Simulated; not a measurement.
# Tb2O4, PBE +U: a self-consistent calculation at fixed positions

Program: an electronic-structure code (development build), plane waves with its own PAW datasets. The cell is a known structure type with other elements put in, at an estimated volume. It was generated, and needn't be a real material.

## Input

Lengths are in Å, energies in eV and positions fractional. Keys for the starting density, mixing and convergence are left out.

```yaml
crystal:
  lattice:
    - [2.61147169, 2.61147169, 0.0]
    - [-2.61147169, 2.61147169, 0.0]
    - [0.0, 0.0, 5.22294337]
  atoms:
    - { symbol: Tb, position: [0.0, 0.0, 0.0], spin: 7.0 }
    - { symbol: Tb, position: [0.5, 0.5, 0.5], spin: -7.0 }
    - { symbol: O, position: [0.5, 0.0, 0.25] }
    - { symbol: O, position: [0.0, 0.5, 0.75] }
    - { symbol: O, position: [0.5, 0.0, 0.75] }
    - { symbol: O, position: [0.0, 0.5, 0.25] }
kpoints:
  mp_grid: { grid: [5, 5, 4], shift: [0.5, 0.5, 0.5] }
magnetization:
  spin_polarized: true
scf:
  occupations: { method: fermi_dirac, width: 0.0464 }
hamiltonian:
  pseudopotentials: { kind: paw }
  xc: pbe
  hubbard:
    projectors: all-electron-ortho-atomic
    sites: [{ species: Tb, l: f, u_eff: 5.18 }]
basis:
  ecutwfc: 420
```

## Result

- Free energy: -22162.3436 eV per cell, -3693.7239 eV per atom (its zero depends on the PAW datasets)
- Energy extrapolated to zero smearing: -22162.3383 eV per cell
- Valence electrons: 62
- k-points at the start of the run: 12
- Spin: collinear
- Total spin moment of the cell: about 0.0 μB

Electrons near each atom are the smooth valence density's integral over a sphere (radii in Å: Tb 1.40, O 0.95). The spheres may overlap, only waves up to 11 Å⁻¹ are summed, and the values aren't ionic charges. The spin moments are the program's own, from other spheres that don't overlap.

| Atom | Electrons | Spin moment, μB |
|---|---|---|
| Tb 1 | 16.92 | 6.36 |
| Tb 2 | 16.92 | -6.36 |
| O 3 | 5.73 | 0.00 |
| O 4 | 5.73 | 0.00 |
| O 5 | 5.73 | 0.00 |
| O 6 | 5.73 | 0.00 |

Long-wave Fourier components of the smooth valence density, as its integral over the cell times exp(-iG·r), in electrons:

| h k l | d, Å | Re | Im |
|---|---|---|---|
| 0 1 1 | 3.015 | 22.9 | 0.00 |
| 0 1 -1 | 3.015 | 22.9 | 0.00 |
| 1 0 1 | 3.015 | 22.9 | 0.00 |
| 1 0 -1 | 3.015 | 22.9 | 0.00 |
| 1 1 0 | 2.611 | 3.76 | 0.00 |
| 1 -1 0 | 2.611 | 3.76 | 0.00 |
| 0 0 2 | 2.611 | 3.76 | 0.00 |
| 0 2 0 | 1.847 | 24.0 | 0.00 |
| 2 0 0 | 1.847 | 24.0 | 0.00 |
| 1 1 2 | 1.847 | 24.0 | 0.00 |
| 1 1 -2 | 1.847 | 24.0 | 0.00 |
| 1 -1 2 | 1.847 | 24.0 | 0.00 |
| 1 -1 -2 | 1.847 | 24.0 | 0.00 |
| 1 2 1 | 1.575 | 9.92 | 0.00 |

This state isn't known to be the ground state. An open f shell has many self-consistent states, and a run often ends in a higher one.
